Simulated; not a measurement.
# Pt12V6, a composed functional: a self-consistent calculation at fixed positions

Program: an electronic-structure code (development build), plane waves with its own PAW datasets. The cell is a slab in vacuum. It was generated, and needn't be a real material.

## Input

Lengths are in Å, energies in eV and positions fractional. Keys for the starting density, mixing and convergence are left out.

```yaml
crystal:
  lattice:
    - [4.812361, 0.0, 0.0]
    - [2.379426, 4.22973, 0.0]
    - [0.0, 0.0, 27.44514691]
  atoms:
    - { symbol: Pt, position: [0.888072, 0.859295, 0.39998574] }
    - { symbol: Pt, position: [0.215312, 0.222515, 0.54873769] }
    - { symbol: Pt, position: [0.561455, 0.539547, 0.68243129] }
    - { symbol: Pt, position: [0.357951, 0.88485, 0.39334419] }
    - { symbol: Pt, position: [0.741443, 0.213919, 0.54609993] }
    - { symbol: Pt, position: [0.998528, 0.608409, 0.687487] }
    - { symbol: Pt, position: [0.700547, 0.718423, 0.330327] }
    - { symbol: Pt, position: [0.017958, 0.127322, 0.47241078] }
    - { symbol: Pt, position: [0.336257, 0.364997, 0.61468318] }
    - { symbol: Pt, position: [0.813967, 0.470843, 0.39710991] }
    - { symbol: Pt, position: [0.227442, 0.709082, 0.55289589] }
    - { symbol: Pt, position: [0.527776, 0.07303, 0.69029133] }
    - { symbol: V, position: [0.143343, 0.022311, 0.30970867] }
    - { symbol: V, position: [0.374929, 0.34472, 0.4536909] }
    - { symbol: V, position: [0.741419, 0.722037, 0.60303004] }
    - { symbol: V, position: [0.371162, 0.394343, 0.35340359] }
    - { symbol: V, position: [0.669194, 0.7746, 0.49078078] }
    - { symbol: V, position: [0.012916, 0.08545, 0.63445725] }
kpoints:
  mp_grid: { grid: [4, 4, 1], shift: [0.0, 0.0, 0.0] }
magnetization:
  spin_polarized: false
scf:
  occupations: { method: fermi_dirac }
  lower_state_search: "off"
hamiltonian:
  pseudopotentials: { kind: paw }
  xc: { exchange: r2scan, correlation: pbe }
efield:
  axis: 3
  dipole_correction: true
basis:
  ecutwfc: 500
```

## Result

- Free energy: -167895.9771 eV per cell, -9327.5543 eV per atom (its zero depends on the PAW datasets)
- Energy extrapolated to zero smearing: -167895.6517 eV per cell
- Valence electrons: 294
- k-points at the start of the run: 10
- Spin: not polarised

Electrons near each atom are the smooth valence density's integral over a sphere (radii in Å: Pt 1.40, V 1.40). The spheres may overlap, only waves up to 11 Å⁻¹ are summed, and the values aren't ionic charges.

| Atom | Electrons |
|---|---|
| Pt 1 | 18.32 |
| Pt 2 | 18.44 |
| Pt 3 | 17.72 |
| Pt 4 | 18.41 |
| Pt 5 | 18.01 |
| Pt 6 | 17.75 |
| Pt 7 | 18.07 |
| Pt 8 | 17.71 |
| Pt 9 | 18.44 |
| Pt 10 | 18.91 |
| Pt 11 | 17.96 |
| Pt 12 | 17.68 |
| V 13 | 12.00 |
| V 14 | 12.22 |
| V 15 | 12.37 |
| V 16 | 12.24 |
| V 17 | 12.11 |
| V 18 | 12.28 |

Long-wave Fourier components of the smooth valence density, as its integral over the cell times exp(-iG·r), in electrons:

| h k l | d, Å | Re | Im |
|---|---|---|---|
| 0 0 1 | 27.445 | -211 | 17.2 |
| 0 0 2 | 13.723 | 42.1 | -9.44 |
| 0 0 3 | 9.148 | 63.9 | -11.1 |
| 0 0 4 | 6.861 | -51.2 | 11.7 |
| 0 0 5 | 5.489 | -7.52 | 15.1 |
| 0 0 6 | 4.574 | 22.0 | -40.2 |
| 0 1 0 | 4.230 | -1.76 | 1.65 |
| 1 0 0 | 4.194 | -2.15 | 0.83 |
| 0 1 1 | 4.180 | 13.4 | -8.69 |
| 0 1 -1 | 4.180 | -17.0 | 20.2 |
| 1 1 0 | 4.171 | -15.0 | -5.64 |
| 1 0 1 | 4.146 | -1.21 | -5.56 |
| 1 0 -1 | 4.146 | -6.05 | 10.4 |
| 1 1 1 | 4.124 | -20.3 | 2.36 |

This state isn't known to be the ground state.
